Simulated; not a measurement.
# ScS, PBE: a self-consistent calculation at fixed positions

Program: an electronic-structure code (development build), plane waves with its own PAW datasets. The cell matches entry 1539525 of the Crystallography Open Database, at 1.042 times its volume per atom.

## Input

Lengths are in Å, energies in eV and positions fractional. Keys for the starting density, mixing and convergence are left out.

```yaml
crystal:
  lattice:
    - [0.0, 2.618549, 2.618549]
    - [2.618549, 0.0, 2.618549]
    - [2.618549, 2.618549, 0.0]
  atoms:
    - { symbol: Sc, position: [0.5, 0.5, 0.5] }
    - { symbol: S, position: [0.0, 0.0, 0.0] }
kpoints:
  mp_grid: { grid: [6, 6, 6], shift: [0.0, 0.0, 0.0] }
magnetization:
  spin_polarized: false
scf:
  occupations: { method: fermi_dirac }
  lower_state_search: "off"
hamiltonian:
  pseudopotentials: { kind: paw }
  xc: pbe
basis:
  ecutwfc: 420
```

## Result

- Free energy: -3041.6744 eV per cell, -1520.8372 eV per atom (its zero depends on the PAW datasets)
- Energy extrapolated to zero smearing: -3041.6591 eV per cell
- Valence electrons: 17
- k-points at the start of the run: 16
- Spin: not polarised

Electrons near each atom are the smooth valence density's integral over a sphere (radii in Å: Sc 1.40, S 1.32). The spheres may overlap, only waves up to 11 Å⁻¹ are summed, and the values aren't ionic charges.

| Atom | Electrons |
|---|---|
| Sc 1 | 9.64 |
| S 2 | 5.53 |

Long-wave Fourier components of the smooth valence density, as its integral over the cell times exp(-iG·r), in electrons:

| h k l | d, Å | Re | Im |
|---|---|---|---|
| 0 0 1 | 3.024 | -3.68 | 0.00 |
| 0 1 0 | 3.024 | -3.68 | 0.00 |
| 1 0 0 | 3.024 | -3.68 | 0.00 |
| 1 1 1 | 3.024 | -3.68 | 0.00 |
| 0 1 1 | 2.619 | 7.60 | 0.00 |
| 1 0 1 | 2.619 | 7.60 | 0.00 |
| 1 1 0 | 2.619 | 7.60 | 0.00 |
| 1 2 1 | 1.852 | 4.17 | 0.00 |
| 2 1 1 | 1.852 | 4.17 | 0.00 |
| 0 1 -1 | 1.852 | 4.17 | 0.00 |
| 1 0 -1 | 1.852 | 4.17 | 0.00 |
| 1 1 2 | 1.852 | 4.17 | 0.00 |
| 1 -1 0 | 1.852 | 4.17 | 0.00 |
| 0 1 2 | 1.579 | -2.67 | 0.00 |

This state isn't known to be the ground state.
